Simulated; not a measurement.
# S6Tl6B2, a composed functional: a self-consistent calculation at fixed positions

Program: an electronic-structure code (development build), plane waves with its own PAW datasets. The cell is strained, with displaced atoms. It was generated, and needn't be a real material.

## Input

Lengths are in Å, energies in eV and positions fractional. Keys for the starting density, mixing and convergence are left out.

```yaml
crystal:
  lattice:
    - [5.631913, 0.054037, -0.028685]
    - [0.096271, 9.482366, -0.016004]
    - [-1.013653, -0.020319, 6.752019]
  atoms:
    - { symbol: S, position: [0.68346, 0.253099, 0.44104] }
    - { symbol: S, position: [0.340117, 0.768024, 0.548224] }
    - { symbol: Tl, position: [0.730895, 0.569565, 0.317518] }
    - { symbol: Tl, position: [0.282519, 0.041875, 0.670181] }
    - { symbol: Tl, position: [0.279723, 0.443612, 0.668985] }
    - { symbol: Tl, position: [0.729098, 0.951492, 0.339146] }
    - { symbol: B, position: [0.394605, 0.252, 0.253296] }
    - { symbol: B, position: [0.606933, 0.761103, 0.751835] }
    - { symbol: S, position: [0.235178, 0.094189, 0.168398] }
    - { symbol: S, position: [0.742271, 0.586039, 0.831102] }
    - { symbol: S, position: [0.739547, 0.913506, 0.832531] }
    - { symbol: S, position: [0.28614, 0.423334, 0.188282] }
    - { symbol: Tl, position: [0.810095, 0.2367, 0.989222] }
    - { symbol: Tl, position: [0.178314, 0.749576, 0.016204] }
kpoints:
  mp_grid: { grid: [3, 2, 3], shift: [0.5, 0.0, 0.0] }
magnetization:
  spin_polarized: false
scf:
  occupations: { method: fermi_dirac }
  lower_state_search: "off"
hamiltonian:
  pseudopotentials: { kind: paw }
  xc: { exchange: b88, correlation: pbe }
basis:
  ecutwfc: 420
```

## Result

- Free energy: -74672.9767 eV per cell, -5333.7840 eV per atom (its zero depends on the PAW datasets)
- Energy extrapolated to zero smearing: -74672.9763 eV per cell
- Valence electrons: 120
- k-points at the start of the run: 10
- Spin: not polarised

Electrons near each atom are the smooth valence density's integral over a sphere (radii in Å: S 1.32, Tl 1.40, B 1.15). The spheres may overlap, only waves up to 11 Å⁻¹ are summed, and the values aren't ionic charges.

| Atom | Electrons |
|---|---|
| S 1 | 5.35 |
| S 2 | 5.40 |
| Tl 3 | 11.16 |
| Tl 4 | 11.21 |
| Tl 5 | 11.14 |
| Tl 6 | 11.16 |
| B 7 | 3.30 |
| B 8 | 3.39 |
| S 9 | 5.46 |
| S 10 | 5.40 |
| S 11 | 5.60 |
| S 12 | 5.50 |
| Tl 13 | 11.16 |
| Tl 14 | 11.15 |

Long-wave Fourier components of the smooth valence density, as the integral over the cell of the density times exp(-iG·r), in electrons:

| h k l | d, Å | Re | Im |
|---|---|---|---|
| 0 1 0 | 9.481 | 2.20 | 1.43 |
| 0 0 1 | 6.747 | 0.64 | -1.09 |
| 1 0 0 | 5.564 | -7.63 | 1.04 |
| 0 1 -1 | 5.505 | 1.66 | -1.50 |
| 0 1 1 | 5.489 | -3.08 | 1.23 |
| 1 1 0 | 4.839 | 1.82 | 1.08 |
| 1 -1 0 | 4.760 | -0.36 | 0.36 |
| 0 2 0 | 4.740 | 6.18 | -1.12 |
| 1 0 -1 | 4.658 | -2.58 | 2.10 |
| 1 1 -1 | 4.211 | 8.96 | 1.50 |
| 1 -1 -1 | 4.151 | -7.39 | 0.63 |
| 1 0 1 | 4.002 | 28.4 | -0.45 |
| 0 2 -1 | 3.885 | -16.4 | -5.07 |
| 0 2 1 | 3.873 | -23.1 | -1.78 |

This state isn't known to be the ground state.
